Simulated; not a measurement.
# Ni2Ge4Dy2, a composed functional: a self-consistent calculation at fixed positions

Program: an electronic-structure code (development build), plane waves with its own PAW datasets. The cell is a known structure type with other elements put in, then strained and with its atoms displaced. It was generated, and needn't be a real material.

## Input

Lengths are in Å, energies in eV and positions fractional. Keys for the starting density, mixing and convergence are left out.

```yaml
crystal:
  lattice:
    - [4.143127, 0.023066, 0.033429]
    - [2.023242, -8.662685, -0.015512]
    - [-0.032959, -0.015167, -4.12229]
  atoms:
    - { symbol: Ni, position: [0.412379, 0.166399, 0.498544] }
    - { symbol: Ni, position: [0.593531, 0.829322, 0.511816] }
    - { symbol: Ge, position: [0.984771, 0.011008, 0.478792] }
    - { symbol: Dy, position: [0.143219, 0.720731, 0.002622] }
    - { symbol: Dy, position: [0.850003, 0.269521, 0.008295] }
    - { symbol: Ge, position: [0.262776, 0.429387, 0.516279] }
    - { symbol: Ge, position: [0.705974, 0.567145, 0.503744] }
    - { symbol: Ge, position: [0.498568, 0.007139, 0.991234] }
kpoints:
  mp_grid: { grid: [5, 2, 5], shift: [0.5, 0.0, 0.5] }
magnetization:
  spin_polarized: false
scf:
  occupations: { method: fermi_dirac }
  lower_state_search: standard
hamiltonian:
  pseudopotentials: { kind: paw }
  xc: { exchange: r2scan, correlation: pbe }
basis:
  ecutwfc: 500
```

## Result

- Free energy: -50127.1778 eV per cell, -6265.8972 eV per atom (its zero depends on the PAW datasets)
- Energy extrapolated to zero smearing: -50126.8535 eV per cell
- Valence electrons: 132
- k-points at the start of the run: 26
- Spin: not polarised

Electrons near each atom are the smooth valence density's integral over a sphere (radii in Å: Ni 1.38, Ge 1.40, Dy 1.40). The spheres may overlap, only waves up to 11 Å⁻¹ are summed, and the values aren't ionic charges.

| Atom | Electrons |
|---|---|
| Ni 1 | 17.95 |
| Ni 2 | 17.80 |
| Ge 3 | 13.11 |
| Dy 4 | 17.82 |
| Dy 5 | 17.86 |
| Ge 6 | 13.25 |
| Ge 7 | 13.26 |
| Ge 8 | 13.10 |

Long-wave Fourier components of the smooth valence density, as its integral over the cell times exp(-iG·r), in electrons:

| h k l | d, Å | Re | Im |
|---|---|---|---|
| 0 1 0 | 8.674 | 13.7 | -1.72 |
| 0 2 0 | 4.337 | -8.26 | -4.55 |
| 0 0 1 | 4.122 | -22.9 | 0.49 |
| 1 0 0 | 4.039 | -11.7 | 1.46 |
| 1 1 0 | 4.019 | -11.8 | 1.30 |
| 0 1 1 | 3.733 | -0.64 | -1.32 |
| 0 1 -1 | 3.712 | 1.98 | 1.63 |
| 1 -1 0 | 3.385 | -10.4 | 2.37 |
| 1 2 0 | 3.350 | -9.49 | 0.12 |
| 0 2 1 | 2.999 | -23.7 | -0.47 |
| 0 2 -1 | 2.977 | -20.3 | -1.20 |
| 1 0 -1 | 2.910 | 21.3 | 2.38 |
| 1 1 -1 | 2.898 | 26.9 | 4.96 |
| 0 3 0 | 2.891 | -2.65 | -3.48 |

This state isn't known to be the ground state.
